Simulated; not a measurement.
# Bi4S3, PBE0: a self-consistent calculation at fixed positions

Program: an electronic-structure code (development build), plane waves with its own PAW datasets. The cell is strained, with displaced atoms. It was generated, and needn't be a real material.

## Input

Lengths are in Å, energies in eV and positions fractional. Keys for the starting density, mixing and convergence are left out.

```yaml
crystal:
  lattice:
    - [2.05239, 3.591498, 0.003494]
    - [-2.092265, 3.61452, 0.000767]
    - [0.021876, -2.394261, 13.090154]
  atoms:
    - { symbol: Bi, position: [0.173435, 0.144777, 0.433043] }
    - { symbol: Bi, position: [0.915309, 0.867629, 0.545528] }
    - { symbol: Bi, position: [0.24925, 0.383283, 0.893697] }
    - { symbol: Bi, position: [0.695806, 0.681521, 0.147925] }
    - { symbol: S, position: [0.935321, 0.021704, 0.014348] }
    - { symbol: S, position: [0.435561, 0.470255, 0.272961] }
    - { symbol: S, position: [0.572342, 0.567233, 0.700044] }
kpoints:
  mp_grid: { grid: [3, 3, 1], shift: [0, 0, 0] }
magnetization:
  spin_polarized: false
scf:
  occupations: { method: fermi_dirac, width: 0.1454 }
hamiltonian:
  pseudopotentials: { kind: paw }
  xc: pbe0
basis:
  ecutwfc: 420
```

## Result

The hybrid ran on the mesh above. Its free energy and density were then corrected to a 5×5×2 mesh, by adding the change that a PBE run showed between the two meshes.

- Free energy: -52294.9104 eV per cell, -7470.7015 eV per atom (its zero depends on the PAW datasets)
- Valence electrons: 78
- k-points at the start of the run: 5
- Spin: not polarised

Electrons near each atom are the smooth valence density's integral over a sphere (radii in Å: Bi 1.40, S 1.32). The spheres may overlap, only waves up to 11 Å⁻¹ are summed, and the values aren't ionic charges.

| Atom | Electrons |
|---|---|
| Bi 1 | 12.98 |
| Bi 2 | 12.91 |
| Bi 3 | 12.53 |
| Bi 4 | 12.64 |
| S 5 | 5.28 |
| S 6 | 5.19 |
| S 7 | 5.02 |

Long-wave Fourier components of the smooth valence density, as its integral over the cell times exp(-iG·r), in electrons:

| h k l | d, Å | Re | Im |
|---|---|---|---|
| 0 0 1 | 13.092 | -4.01 | -5.12 |
| 0 0 2 | 6.546 | 14.5 | 0.29 |
| 0 0 3 | 4.364 | -15.6 | 3.86 |
| 0 1 0 | 3.595 | -1.71 | 2.04 |
| 1 1 -1 | 3.587 | 6.03 | -0.65 |
| 1 0 0 | 3.561 | 6.22 | -2.53 |
| 0 1 -1 | 3.551 | -17.7 | 1.20 |
| 1 1 0 | 3.544 | -6.61 | 1.21 |
| 1 0 -1 | 3.517 | -14.2 | -0.82 |
| 0 1 1 | 3.388 | -10.1 | -2.04 |
| 1 1 -2 | 3.381 | 1.48 | 10.6 |
| 1 0 1 | 3.362 | -3.51 | 4.66 |
| 0 1 -2 | 3.281 | -6.41 | -1.88 |
| 1 1 1 | 3.276 | -14.9 | 4.13 |

This state isn't known to be the ground state.
